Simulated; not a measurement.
# In3Si2Ho2, PBE: a self-consistent calculation at fixed positions

Program: an electronic-structure code (development build), plane waves with its own PAW datasets. The cell is a known structure type with other elements put in, then strained and with its atoms displaced. It was generated, and needn't be a real material.

## Input

Lengths are in Å, energies in eV and positions fractional. Keys for the starting density, mixing and convergence are left out.

```yaml
crystal:
  lattice:
    - [0.014417, 4.402958, 0.001723]
    - [5.533021, -2.183361, -0.011556]
    - [1.365875, 0.001655, -7.085439]
  atoms:
    - { symbol: In, position: [0.316242, 0.624171, 0.875341] }
    - { symbol: In, position: [0.714895, 0.402844, 0.135307] }
    - { symbol: Si, position: [0.104732, 0.173383, 0.375068] }
    - { symbol: Si, position: [0.934561, 0.822005, 0.648103] }
    - { symbol: In, position: [0.06006, 0.030397, 0.967587] }
    - { symbol: Ho, position: [0.62746, 0.240027, 0.680016] }
    - { symbol: Ho, position: [0.421115, 0.805397, 0.326825] }
kpoints:
  mp_grid: { grid: [5, 4, 3], shift: [0.0, 0.5, 0.0] }
magnetization:
  spin_polarized: false
scf:
  occupations: { method: fermi_dirac }
  lower_state_search: "off"
hamiltonian:
  pseudopotentials: { kind: paw }
  xc: pbe
basis:
  ecutwfc: 420
```

## Result

- Free energy: -40701.4656 eV per cell, -5814.4951 eV per atom (its zero depends on the PAW datasets)
- Energy extrapolated to zero smearing: -40700.7542 eV per cell
- Valence electrons: 89
- k-points at the start of the run: 30
- Spin: not polarised

Electrons near each atom are the smooth valence density's integral over a sphere (radii in Å: In 1.40, Si 1.40, Ho 1.40). The spheres may overlap, only waves up to 11 Å⁻¹ are summed, and the values aren't ionic charges.

| Atom | Electrons |
|---|---|
| In 1 | 11.48 |
| In 2 | 11.44 |
| Si 3 | 3.18 |
| Si 4 | 3.24 |
| In 5 | 11.50 |
| Ho 6 | 18.92 |
| Ho 7 | 18.88 |

Long-wave Fourier components of the smooth valence density, as its integral over the cell times exp(-iG·r), in electrons:

| h k l | d, Å | Re | Im |
|---|---|---|---|
| 0 0 1 | 7.083 | 6.04 | 2.48 |
| 0 1 0 | 5.438 | 3.87 | -1.68 |
| 0 1 1 | 4.777 | 11.9 | -1.63 |
| 1 0 0 | 4.090 | -19.0 | 0.57 |
| 1 -1 0 | 4.072 | -18.5 | -1.91 |
| 0 1 -1 | 3.963 | -21.6 | 0.37 |
| 1 0 1 | 3.657 | 8.23 | -1.03 |
| 1 -1 -1 | 3.646 | 4.63 | -3.05 |
| 0 0 2 | 3.541 | -11.7 | 4.34 |
| 1 0 -1 | 3.438 | 17.4 | -7.05 |
| 1 -1 1 | 3.425 | 19.5 | 0.12 |
| 0 1 2 | 3.267 | -24.8 | 7.71 |
| 1 1 0 | 2.808 | 28.2 | -9.22 |
| 1 -2 0 | 2.790 | 31.7 | 2.60 |

This state isn't known to be the ground state.
